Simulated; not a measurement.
# CdSi2Te4, PBE: a self-consistent calculation at fixed positions

Program: an electronic-structure code (development build), plane waves with its own PAW datasets. The cell is a known structure type with other elements put in, then strained and with its atoms displaced. It was generated, and needn't be a real material.

## Input

Lengths are in Å, energies in eV and positions fractional. Keys for the starting density, mixing and convergence are left out.

```yaml
crystal:
  lattice:
    - [-0.034354, 5.987177, 0.029224]
    - [6.063385, -0.034354, 0.037655]
    - [2.978022, 2.948089, -5.856672]
  atoms:
    - { symbol: Cd, position: [0.993553, 0.972136, 0.014836] }
    - { symbol: Si, position: [0.73478, 0.248907, 0.51065] }
    - { symbol: Si, position: [0.514018, 0.506057, 0.001683] }
    - { symbol: Te, position: [0.38974, 0.406794, 0.729832] }
    - { symbol: Te, position: [0.609119, 0.137285, 0.234419] }
    - { symbol: Te, position: [0.857506, 0.835084, 0.754111] }
    - { symbol: Te, position: [0.13213, 0.595598, 0.285701] }
kpoints:
  mp_grid: { grid: [4, 4, 3], shift: [0.5, 0.0, 0.5] }
magnetization:
  spin_polarized: false
scf:
  occupations: { method: fermi_dirac }
  lower_state_search: "off"
hamiltonian:
  pseudopotentials: { kind: paw }
  xc: pbe
basis:
  ecutwfc: 420
```

## Result

- Free energy: -37444.5860 eV per cell, -5349.2266 eV per atom (its zero depends on the PAW datasets)
- Energy extrapolated to zero smearing: -37444.5117 eV per cell
- Valence electrons: 92
- k-points at the start of the run: 24
- Spin: not polarised

Electrons near each atom are the smooth valence density's integral over a sphere (radii in Å: Cd 1.40, Si 1.40, Te 1.40). The spheres may overlap, only waves up to 11 Å⁻¹ are summed, and the values aren't ionic charges.

| Atom | Electrons |
|---|---|
| Cd 1 | 18.83 |
| Si 2 | 3.23 |
| Si 3 | 3.54 |
| Te 4 | 14.17 |
| Te 5 | 14.23 |
| Te 6 | 14.27 |
| Te 7 | 14.17 |

Long-wave Fourier components of the smooth valence density, as its integral over the cell times exp(-iG·r), in electrons:

| h k l | d, Å | Re | Im |
|---|---|---|---|
| 0 0 1 | 5.890 | 14.6 | -1.19 |
| 0 1 0 | 5.418 | 7.87 | 2.02 |
| 0 1 1 | 5.363 | 12.8 | 0.54 |
| 1 0 0 | 5.358 | 11.2 | 4.00 |
| 1 0 1 | 5.316 | 10.2 | 0.76 |
| 1 -1 0 | 4.285 | 16.2 | -2.27 |
| 1 1 1 | 4.236 | 16.5 | 0.07 |
| 1 -1 1 | 3.468 | 18.3 | 36.9 |
| 1 1 0 | 3.465 | 14.8 | 44.0 |
| 1 -1 -1 | 3.462 | 16.9 | -42.5 |
| 1 1 2 | 3.413 | 19.2 | -40.2 |
| 0 1 -1 | 3.315 | 21.4 | 5.63 |
| 1 0 -1 | 3.298 | 14.4 | 4.38 |
| 0 1 2 | 3.277 | 11.0 | -4.68 |

This state isn't known to be the ground state.
